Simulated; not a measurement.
# Ti4Ge4Nd4, PBE: a self-consistent calculation at fixed positions

Program: an electronic-structure code (development build), plane waves with its own PAW datasets. The cell matches entry 1526896 of the Crystallography Open Database, at 1.042 times its volume per atom.

## Input

Lengths are in Å, energies in eV and positions fractional. Keys for the starting density, mixing and convergence are left out.

```yaml
crystal:
  lattice:
    - [4.16603631, 4.16603631, 0.0]
    - [4.16603631, -4.16603631, 0.0]
    - [0.0, 0.0, 7.94283711]
  atoms:
    - { symbol: Ti, position: [0.0, 0.75, 0.0], spin: 1.0 }
    - { symbol: Ti, position: [0.5, 0.25, 0.0], spin: 1.0 }
    - { symbol: Ti, position: [0.0, 0.25, 0.0], spin: 1.0 }
    - { symbol: Ti, position: [0.5, 0.75, 0.0], spin: 1.0 }
    - { symbol: Ge, position: [0.25, 0.0, 0.225] }
    - { symbol: Ge, position: [0.75, 0.5, 0.225] }
    - { symbol: Ge, position: [0.25, 0.5, 0.775] }
    - { symbol: Ge, position: [0.75, 0.0, 0.775] }
    - { symbol: Nd, position: [0.25, 0.0, 0.652], spin: 3.0 }
    - { symbol: Nd, position: [0.75, 0.5, 0.652], spin: 3.0 }
    - { symbol: Nd, position: [0.25, 0.5, 0.348], spin: 3.0 }
    - { symbol: Nd, position: [0.75, 0.0, 0.348], spin: 3.0 }
kpoints:
  mp_grid: { grid: [3, 3, 3], shift: [0.0, 0.0, 0.5] }
magnetization:
  spin_polarized: true
scf:
  occupations: { method: fermi_dirac }
hamiltonian:
  pseudopotentials: { kind: paw }
  xc: pbe
basis:
  ecutwfc: 420
```

## Result

- Free energy: -56509.9229 eV per cell, -4709.1602 eV per atom (its zero depends on the PAW datasets)
- Energy extrapolated to zero smearing: -56509.5237 eV per cell
- Valence electrons: 160
- k-points at the start of the run: 14 (the crystal's symmetry wasn't imposed)
- Spin: collinear
- Total spin moment of the cell: about 17.1 μB

Electrons near each atom are the smooth valence density's integral over a sphere (radii in Å: Ti 1.40, Ge 1.40, Nd 1.40). The spheres may overlap, only waves up to 11 Å⁻¹ are summed, and the values aren't ionic charges. The spin moments are the program's own, from other spheres that don't overlap.

| Atom | Electrons | Spin moment, μB |
|---|---|---|
| Ti 1 | 10.85 | 0.31 |
| Ti 2 | 10.85 | 0.31 |
| Ti 3 | 10.85 | 0.31 |
| Ti 4 | 10.85 | 0.31 |
| Ge 5 | 13.10 | -0.04 |
| Ge 6 | 13.10 | -0.04 |
| Ge 7 | 13.10 | -0.04 |
| Ge 8 | 13.10 | -0.04 |
| Nd 9 | 11.59 | 3.41 |
| Nd 10 | 11.59 | 3.41 |
| Nd 11 | 11.59 | 3.41 |
| Nd 12 | 11.59 | 3.41 |

Long-wave Fourier components of the smooth valence density, as its integral over the cell times exp(-iG·r), in electrons:

| h k l | d, Å | Re | Im |
|---|---|---|---|
| 0 0 1 | 7.943 | 24.0 | 0.00 |
| 0 0 2 | 3.971 | -19.3 | 0.00 |
| 1 1 1 | 3.689 | -15.9 | 0.00 |
| 1 1 -1 | 3.689 | 15.9 | 0.00 |
| 1 -1 1 | 3.689 | -15.9 | 0.00 |
| 1 -1 -1 | 3.689 | 15.9 | 0.00 |
| 0 2 0 | 2.946 | 35.6 | 0.00 |
| 2 0 0 | 2.946 | -35.6 | 0.00 |
| 1 1 2 | 2.875 | -35.0 | 0.00 |
| 1 1 -2 | 2.875 | 34.9 | 0.00 |
| 1 -1 2 | 2.875 | -35.0 | 0.00 |
| 1 -1 -2 | 2.875 | 35.0 | 0.00 |
| 0 2 1 | 2.762 | -34.9 | 0.00 |
| 0 2 -1 | 2.762 | -34.9 | 0.00 |

This state isn't known to be the ground state. An open f shell has many self-consistent states, and a run often ends in a higher one.
